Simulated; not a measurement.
# I2NC5H3, PBE: a self-consistent calculation at fixed positions

Program: an electronic-structure code (development build), plane waves with its own PAW datasets. The cell is strained, with displaced atoms. It was generated, and needn't be a real material.

## Input

Lengths are in Å, energies in eV and positions fractional. Keys for the starting density, mixing and convergence are left out.

```yaml
crystal:
  lattice:
    - [-3.484373, -0.011105, 3.171706]
    - [3.466963, -0.012298, 3.152587]
    - [-0.010197, 8.621677, 3.13002]
  atoms:
    - { symbol: I, position: [0.033366, 0.029958, 0.656469] }
    - { symbol: I, position: [0.685069, 0.699561, 0.332604] }
    - { symbol: "N", position: [0.784984, 0.773584, 0.99809] }
    - { symbol: C, position: [0.741448, 0.744783, 0.86084] }
    - { symbol: C, position: [0.615599, 0.608917, 0.129379] }
    - { symbol: C, position: [0.519835, 0.50993, 0.858856] }
    - { symbol: C, position: [0.377051, 0.381606, 0.143197] }
    - { symbol: H, position: [0.481106, 0.503933, 0.750039] }
    - { symbol: H, position: [0.246718, 0.255892, 0.257689] }
    - { symbol: C, position: [0.345606, 0.336483, 0.99653] }
    - { symbol: H, position: [0.172984, 0.17735, 0.000678] }
kpoints:
  mp_grid: { grid: [4, 4, 2], shift: [0.5, 0.5, 0.5] }
magnetization:
  spin_polarized: false
scf:
  occupations: { method: fermi_dirac }
  lower_state_search: "off"
hamiltonian:
  pseudopotentials: { kind: paw }
  xc: pbe
basis:
  ecutwfc: 420
```

## Result

- Free energy: -16710.1911 eV per cell, -1519.1083 eV per atom (its zero depends on the PAW datasets)
- Energy extrapolated to zero smearing: -16710.1911 eV per cell
- Valence electrons: 62
- k-points at the start of the run: 16
- Spin: not polarised

Electrons near each atom are the smooth valence density's integral over a sphere (radii in Å: I 1.40, N 1.02, C 1.06, H 0.66). The spheres may overlap, only waves up to 11 Å⁻¹ are summed, and the values aren't ionic charges.

| Atom | Electrons |
|---|---|
| I 1 | 15.11 |
| I 2 | 15.16 |
| N 3 | 5.51 |
| C 4 | 4.47 |
| C 5 | 4.66 |
| C 6 | 4.67 |
| C 7 | 4.52 |
| H 8 | 0.90 |
| H 9 | 0.86 |
| C 10 | 4.68 |
| H 11 | 0.93 |

Long-wave Fourier components of the smooth valence density, as its integral over the cell times exp(-iG·r), in electrons:

| h k l | d, Å | Re | Im |
|---|---|---|---|
| 0 0 1 | 8.633 | 2.42 | -0.32 |
| 1 0 0 | 4.533 | -1.33 | 12.5 |
| 1 0 1 | 4.521 | -0.78 | 13.8 |
| 0 1 0 | 4.510 | -0.47 | 13.0 |
| 0 1 1 | 4.497 | -1.40 | 12.5 |
| 0 0 2 | 4.317 | -7.15 | -0.50 |
| 1 0 -1 | 3.646 | -17.0 | -14.8 |
| 0 1 -1 | 3.634 | -17.8 | -14.6 |
| 1 0 2 | 3.627 | -15.0 | -16.6 |
| 0 1 2 | 3.614 | -15.6 | -16.0 |
| 1 -1 0 | 3.476 | 41.2 | 0.37 |
| 1 -1 1 | 3.225 | 2.93 | -0.99 |
| 1 -1 -1 | 3.224 | 0.83 | -0.63 |
| 1 1 1 | 3.162 | -7.70 | 24.1 |

This state isn't known to be the ground state.
